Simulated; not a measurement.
# F8Cr2Nd2, a composed functional: a self-consistent calculation at fixed positions

Program: an electronic-structure code (development build), plane waves with its own PAW datasets. The cell is a known structure type with other elements put in, then strained and with its atoms displaced. It was generated, and needn't be a real material.

## Input

Lengths are in Å, energies in eV and positions fractional. Keys for the starting density, mixing and convergence are left out.

```yaml
crystal:
  lattice:
    - [-3.750984, 3.756583, 3.297501]
    - [3.805438, -3.75999, 3.363625]
    - [3.752908, 3.761914, -3.301395]
  atoms:
    - { symbol: F, position: [0.637735, 0.196052, 0.424984] }
    - { symbol: F, position: [0.212489, 0.268545, 0.559636] }
    - { symbol: F, position: [0.26883, 0.198111, 0.077936] }
    - { symbol: F, position: [0.198636, 0.621306, 0.920365] }
    - { symbol: F, position: [0.381818, 0.801133, 0.577928] }
    - { symbol: F, position: [0.805953, 0.374019, 0.09501] }
    - { symbol: F, position: [0.731587, 0.809521, 0.934379] }
    - { symbol: F, position: [0.820019, 0.749886, 0.426329] }
    - { symbol: Cr, position: [0.61916, 0.355466, 0.236338] }
    - { symbol: Cr, position: [0.35831, 0.616953, 0.736273] }
    - { symbol: Nd, position: [0.880547, 0.105855, 0.739081] }
    - { symbol: Nd, position: [0.130751, 0.889108, 0.245052] }
kpoints:
  mp_grid: { grid: [4, 4, 4], shift: [0.0, 0.5, 0.5] }
magnetization:
  spin_polarized: false
scf:
  occupations: { method: fermi_dirac }
  lower_state_search: standard
hamiltonian:
  pseudopotentials: { kind: paw }
  xc: { exchange: r2scan, correlation: pbesol }
basis:
  ecutwfc: 500
```

## Result

- Free energy: -27975.4972 eV per cell, -2331.2914 eV per atom (its zero depends on the PAW datasets)
- Energy extrapolated to zero smearing: -27975.1076 eV per cell
- Valence electrons: 112
- k-points at the start of the run: 32
- Spin: not polarised

Electrons near each atom are the smooth valence density's integral over a sphere (radii in Å: F 0.96, Cr 1.40, Nd 1.40). The spheres may overlap, only waves up to 11 Å⁻¹ are summed, and the values aren't ionic charges.

| Atom | Electrons |
|---|---|
| F 1 | 6.84 |
| F 2 | 6.84 |
| F 3 | 6.86 |
| F 4 | 6.85 |
| F 5 | 6.86 |
| F 6 | 6.91 |
| F 7 | 6.81 |
| F 8 | 6.79 |
| Cr 9 | 15.48 |
| Cr 10 | 15.32 |
| Nd 11 | 11.57 |
| Nd 12 | 11.58 |

Long-wave Fourier components of the smooth valence density, as its integral over the cell times exp(-iG·r), in electrons:

| h k l | d, Å | Re | Im |
|---|---|---|---|
| 0 0 1 | 5.332 | -1.03 | -1.44 |
| 1 -1 0 | 5.329 | 0.69 | 0.81 |
| 0 1 0 | 5.038 | -1.51 | -1.26 |
| 0 1 -1 | 4.988 | 7.76 | 0.92 |
| 1 0 0 | 4.983 | -3.63 | -1.57 |
| 1 0 -1 | 4.957 | -6.76 | 0.19 |
| 1 -1 -1 | 3.779 | 47.1 | -3.19 |
| 1 -1 1 | 3.759 | -47.2 | -1.18 |
| 1 1 -1 | 3.330 | 1.17 | -1.14 |
| 1 -2 0 | 3.030 | 22.1 | -1.30 |
| 0 1 1 | 3.029 | -20.1 | -1.51 |
| 1 -2 1 | 3.014 | 12.7 | -0.06 |
| 1 0 1 | 3.012 | 17.8 | 0.97 |
| 0 1 -2 | 2.997 | 17.6 | -0.60 |

This state isn't known to be the ground state.
